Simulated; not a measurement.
# N8, PBE: a self-consistent calculation at fixed positions

Program: an electronic-structure code (development build), plane waves with its own PAW datasets. The cell is strained, with displaced atoms. It was generated, and needn't be a real material.

## Input

Lengths are in Å, energies in eV and positions fractional. Keys for the starting density, mixing and convergence are left out.

```yaml
crystal:
  lattice:
    - [5.57852849, -0.01526425, -0.02504299]
    - [-0.01526425, 5.59499649, 0.02389075]
    - [-0.02504299, 0.02389075, 5.57332111]
  atoms:
    - { symbol: "N", position: [0.05628709, 0.04725428, 0.05425194] }
    - { symbol: "N", position: [0.45261638, 0.94388324, 0.55381164] }
    - { symbol: "N", position: [0.55403572, 0.44398707, 0.9498994] }
    - { symbol: "N", position: [0.94599721, 0.55457431, 0.44610615] }
    - { symbol: "N", position: [0.95018548, 0.94991508, 0.94640914] }
    - { symbol: "N", position: [0.55582091, 0.05745439, 0.45151121] }
    - { symbol: "N", position: [0.44902952, 0.55443986, 0.04995856] }
    - { symbol: "N", position: [0.0537944, 0.44884267, 0.55363114] }
kpoints:
  mp_grid: { grid: [3, 3, 3], shift: [0.0, 0.0, 0.0] }
magnetization:
  spin_polarized: false
scf:
  occupations: { method: tetrahedron }
  lower_state_search: "off"
hamiltonian:
  pseudopotentials: { kind: paw }
  xc: pbe
basis:
  ecutwfc: 420
```

## Result

- Free energy: -3069.8547 eV per cell, -383.7318 eV per atom (its zero depends on the PAW datasets)
- Valence electrons: 40
- k-points at the start of the run: 14
- Spin: not polarised

Electrons near each atom are the smooth valence density's integral over a sphere (radii in Å: N 1.02). The spheres may overlap, only waves up to 11 Å⁻¹ are summed, and the values aren't ionic charges.

| Atom | Electrons |
|---|---|
| N 1 | 5.93 |
| N 2 | 5.82 |
| N 3 | 5.83 |
| N 4 | 5.81 |
| N 5 | 5.93 |
| N 6 | 5.82 |
| N 7 | 5.83 |
| N 8 | 5.81 |

Long-wave Fourier components of the smooth valence density, as its integral over the cell times exp(-iG·r), in electrons:

| h k l | d, Å | Re | Im |
|---|---|---|---|
| 0 1 0 | 5.595 | 0.05 | 0.09 |
| 1 0 0 | 5.578 | -0.05 | 0.14 |
| 0 0 1 | 5.573 | 0.02 | 0.12 |
| 0 1 1 | 3.965 | 0.09 | 0.09 |
| 1 -1 0 | 3.961 | -0.02 | -0.21 |
| 1 0 -1 | 3.960 | 0.01 | -0.14 |
| 1 1 0 | 3.940 | 0.22 | 0.15 |
| 0 1 -1 | 3.932 | 0.06 | -0.09 |
| 1 0 1 | 3.925 | 0.01 | -0.41 |
| 1 -1 -1 | 3.248 | 23.4 | -0.20 |
| 1 1 -1 | 3.217 | 23.2 | -0.21 |
| 1 1 1 | 3.216 | 23.0 | -0.44 |
| 1 -1 1 | 3.210 | 22.7 | -0.50 |
| 0 2 0 | 2.797 | 19.0 | -0.01 |

This state isn't known to be the ground state.
